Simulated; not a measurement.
# Ti4C2S2, a composed functional: a self-consistent calculation at fixed positions

Program: an electronic-structure code (development build), plane waves with its own PAW datasets. The cell is strained, with displaced atoms. It was generated, and needn't be a real material.

## Input

Lengths are in Å, energies in eV and positions fractional. Keys for the starting density, mixing and convergence are left out.

```yaml
crystal:
  lattice:
    - [1.594444, 2.772985, 0.003824]
    - [-1.572826, 2.760505, -0.02935]
    - [0.115747, -0.051421, 10.998762]
  atoms:
    - { symbol: Ti, position: [0.329936, 0.349263, 0.101191] }
    - { symbol: Ti, position: [0.671472, 0.665496, 0.601594] }
    - { symbol: Ti, position: [0.323279, 0.356035, 0.400954] }
    - { symbol: Ti, position: [0.665553, 0.659374, 0.901614] }
    - { symbol: C, position: [0.008133, 0.002096, 0.00063] }
    - { symbol: C, position: [0.987675, 0.01611, 0.501695] }
    - { symbol: S, position: [0.674645, 0.668458, 0.247617] }
    - { symbol: S, position: [0.321457, 0.347868, 0.749377] }
kpoints:
  mp_grid: { grid: [6, 7, 2], shift: [0.5, 0.5, 0.0] }
magnetization:
  spin_polarized: false
scf:
  occupations: { method: cold, width: 0.017 }
  lower_state_search: "off"
hamiltonian:
  pseudopotentials: { kind: paw }
  xc:
    exchange: { pbe: { weight: 1.0, kappa: 1.243, mu: 0.2745 } }
    correlation: lda
basis:
  ecutwfc: 420
```

## Result

- Free energy: -12564.6863 eV per cell, -1570.5858 eV per atom (its zero depends on the PAW datasets)
- Energy extrapolated to zero smearing: -12564.6863 eV per cell
- Valence electrons: 68
- k-points at the start of the run: 42
- Spin: not polarised

Electrons near each atom are the smooth valence density's integral over a sphere (radii in Å: Ti 1.40, C 1.06, S 1.32). The spheres may overlap, only waves up to 11 Å⁻¹ are summed, and the values aren't ionic charges.

| Atom | Electrons |
|---|---|
| Ti 1 | 11.46 |
| Ti 2 | 11.45 |
| Ti 3 | 11.39 |
| Ti 4 | 11.42 |
| C 5 | 4.05 |
| C 6 | 4.05 |
| S 7 | 5.78 |
| S 8 | 5.78 |

Long-wave Fourier components of the smooth valence density, as its integral over the cell times exp(-iG·r), in electrons:

| h k l | d, Å | Re | Im |
|---|---|---|---|
| 0 0 1 | 10.997 | 0.11 | 0.01 |
| 0 0 2 | 5.498 | 10.1 | -0.50 |
| 0 0 3 | 3.666 | 0.04 | 0.06 |
| 1 1 0 | 2.767 | -10.4 | 0.31 |
| 1 0 0 | 2.758 | -10.6 | -0.17 |
| 0 0 4 | 2.749 | -12.8 | 0.81 |
| 0 1 0 | 2.739 | -13.3 | 0.59 |
| 1 1 -1 | 2.689 | -9.88 | -0.16 |
| 1 0 1 | 2.684 | -10.3 | -0.27 |
| 1 1 1 | 2.677 | 10.5 | -0.72 |
| 0 1 -1 | 2.672 | 9.24 | -0.35 |
| 1 0 -1 | 2.667 | 9.44 | 0.01 |
| 0 1 1 | 2.644 | -9.20 | 0.53 |
| 1 1 -2 | 2.481 | 2.19 | -0.60 |

This state isn't known to be the ground state.
